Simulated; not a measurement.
# SiTi2O4, PBE with spin-orbit coupling: a self-consistent calculation at fixed positions

Program: an electronic-structure code (development build), plane waves with its own PAW datasets. The cell is a known structure type with other elements put in, at an estimated volume. It was generated, and needn't be a real material.

## Input

Lengths are in Å, energies in eV and positions fractional. Keys for the starting density, mixing and convergence are left out.

```yaml
crystal:
  lattice:
    - [0.0, 3.45751524, 0.0]
    - [3.45751524, 0.0, 0.0]
    - [1.72875712, 1.72875712, -5.14687068]
  atoms:
    - { symbol: Si, position: [0.0, 0.0, 0.0] }
    - { symbol: Ti, position: [0.374, 0.374, 0.252], spin: 1, spin_axis: [0.3034, 0.3034, -0.90327] }
    - { symbol: Ti, position: [0.626, 0.626, 0.748], spin: 1, spin_axis: [0.3034, 0.3034, -0.90327] }
    - { symbol: O, position: [0.5, 0.0, 0.0] }
    - { symbol: O, position: [0.0, 0.5, 0.0] }
    - { symbol: O, position: [0.1647, 0.1647, 0.6706] }
    - { symbol: O, position: [0.8353, 0.8353, 0.3294] }
kpoints:
  mp_grid: { grid: [6, 6, 4], shift: [0.0, 0.0, 0.0] }
magnetization:
  noncollinear: true
  spin_orbit: true
scf:
  occupations: { method: methfessel_paxton, width: 0.287 }
hamiltonian:
  pseudopotentials: { kind: paw_fr }
  xc: pbe
basis:
  ecutwfc: 420
```

## Result

- Free energy: -7906.4708 eV per cell, -1129.4958 eV per atom (its zero depends on the PAW datasets)
- Energy extrapolated to zero smearing: -7906.4714 eV per cell
- Valence electrons: 52
- k-points at the start of the run: 47
- Spin: spinor wavefunctions
- Total spin moment of the cell: about (0.8, 0.8, -2.5) μB

Electrons near each atom are the smooth valence density's integral over a sphere (radii in Å: Si 1.40, Ti 1.40, O 0.95). The spheres may overlap, only waves up to 11 Å⁻¹ are summed, and the values aren't ionic charges. The spin moments are the program's own, under a smooth weight round each atom that overlaps its neighbours', so an atom can show some of a neighbour's spin and they needn't add up to the total.

| Atom | Electrons | Spin moment (x, y, z), μB |
|---|---|---|
| Si 1 | 7.90 | 0.02, 0.02, -0.06 |
| Ti 2 | 11.32 | 0.32, 0.32, -0.96 |
| Ti 3 | 11.32 | 0.32, 0.32, -0.96 |
| O 4 | 6.06 | 0.05, 0.05, -0.16 |
| O 5 | 6.06 | 0.05, 0.05, -0.16 |
| O 6 | 5.83 | 0.04, 0.04, -0.11 |
| O 7 | 5.83 | 0.04, 0.04, -0.11 |

Long-wave Fourier components of the smooth valence density, as its integral over the cell times exp(-iG·r), in electrons:

| h k l | d, Å | Re | Im |
|---|---|---|---|
| 0 0 1 | 5.147 | 7.81 | 0.00 |
| 0 1 0 | 3.278 | -5.05 | 0.00 |
| 1 0 0 | 3.278 | -5.05 | 0.00 |
| 0 1 1 | 3.278 | -5.05 | 0.00 |
| 1 0 1 | 3.278 | -5.05 | 0.00 |
| 0 0 2 | 2.573 | -8.77 | 0.00 |
| 1 -1 0 | 2.445 | 12.9 | 0.00 |
| 1 1 1 | 2.445 | 12.9 | 0.00 |
| 0 1 -1 | 2.436 | 1.52 | 0.00 |
| 1 0 -1 | 2.436 | 1.52 | 0.00 |
| 0 1 2 | 2.436 | 1.52 | 0.00 |
| 1 0 2 | 2.436 | 1.52 | 0.00 |
| 1 1 0 | 2.208 | -10.1 | 0.00 |
| 1 -1 1 | 2.208 | -10.1 | 0.00 |

This state isn't known to be the ground state.
